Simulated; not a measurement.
# H8Li2B2O, PBE: a self-consistent calculation at fixed positions

Program: an electronic-structure code (development build), plane waves with its own PAW datasets. The cell is a crystal's, with a point defect. It was generated, and needn't be a real material.

## Input

Lengths are in Å, energies in eV and positions fractional. Keys for the starting density, mixing and convergence are left out.

```yaml
crystal:
  lattice:
    - [-6.572415, 0.013449, -0.005109]
    - [0.00763, -2.713558, 2.71053]
    - [-0.003437, 2.702578, 2.699519]
  atoms:
    - { symbol: H, position: [0.725439, 0.199183, 0.739335] }
    - { symbol: H, position: [0.282763, 0.74977, 0.220452] }
    - { symbol: Li, position: [0.005904, 0.015609, 0.995143] }
    - { symbol: Li, position: [0.501315, 0.014, 0.006276] }
    - { symbol: B, position: [0.773928, 0.000758, 0.428068] }
    - { symbol: B, position: [0.227735, 0.485667, 0.015247] }
    - { symbol: H, position: [0.89389, 0.811272, 0.468869] }
    - { symbol: H, position: [0.10389, 0.479717, 0.817854] }
    - { symbol: H, position: [0.580133, 0.793705, 0.477479] }
    - { symbol: H, position: [0.438833, 0.477867, 0.839019] }
    - { symbol: H, position: [0.767742, 0.215681, 0.260716] }
    - { symbol: H, position: [0.241798, 0.24501, 0.242365] }
    - { symbol: O, position: [0.609051, 0.479037, 0.623523] }
kpoints:
  mp_grid: { grid: [3, 5, 5], shift: [0.0, 0.0, 0.5] }
magnetization:
  spin_polarized: false
scf:
  occupations: { method: fermi_dirac }
  lower_state_search: "off"
hamiltonian:
  pseudopotentials: { kind: paw }
  xc: pbe
basis:
  ecutwfc: 420
```

## Result

- Free energy: -1411.5301 eV per cell, -108.5792 eV per atom (its zero depends on the PAW datasets)
- Energy extrapolated to zero smearing: -1411.4751 eV per cell
- Valence electrons: 26
- k-points at the start of the run: 38
- Spin: not polarised

Electrons near each atom are the smooth valence density's integral over a sphere (radii in Å: H 0.66, Li 1.40, B 1.15, O 0.95). The spheres may overlap, only waves up to 11 Å⁻¹ are summed, and the values aren't ionic charges.

| Atom | Electrons |
|---|---|
| H 1 | 0.68 |
| H 2 | 0.71 |
| Li 3 | 2.77 |
| Li 4 | 2.79 |
| B 5 | 3.53 |
| B 6 | 3.37 |
| H 7 | 0.88 |
| H 8 | 0.86 |
| H 9 | 0.67 |
| H 10 | 0.65 |
| H 11 | 0.92 |
| H 12 | 0.74 |
| O 13 | 5.54 |

Long-wave Fourier components of the smooth valence density, as its integral over the cell times exp(-iG·r), in electrons:

| h k l | d, Å | Re | Im |
|---|---|---|---|
| 1 0 0 | 6.572 | -3.98 | 3.53 |
| 0 1 0 | 3.835 | -1.49 | -1.52 |
| 0 0 1 | 3.820 | 0.16 | 1.82 |
| 1 -1 0 | 3.318 | 3.00 | 1.39 |
| 1 1 0 | 3.307 | 4.41 | 1.95 |
| 1 0 1 | 3.305 | 0.30 | -9.26 |
| 1 0 -1 | 3.300 | 4.59 | -3.98 |
| 2 0 0 | 3.286 | 0.01 | -4.57 |
| 0 1 -1 | 2.708 | 2.58 | 3.37 |
| 0 1 1 | 2.705 | 3.66 | -5.46 |
| 1 -1 1 | 2.507 | -0.34 | 4.03 |
| 1 -1 -1 | 2.503 | -4.81 | 0.28 |
| 2 -1 0 | 2.500 | 2.83 | 3.37 |
| 1 1 -1 | 2.500 | -3.36 | -0.77 |

This state isn't known to be the ground state.
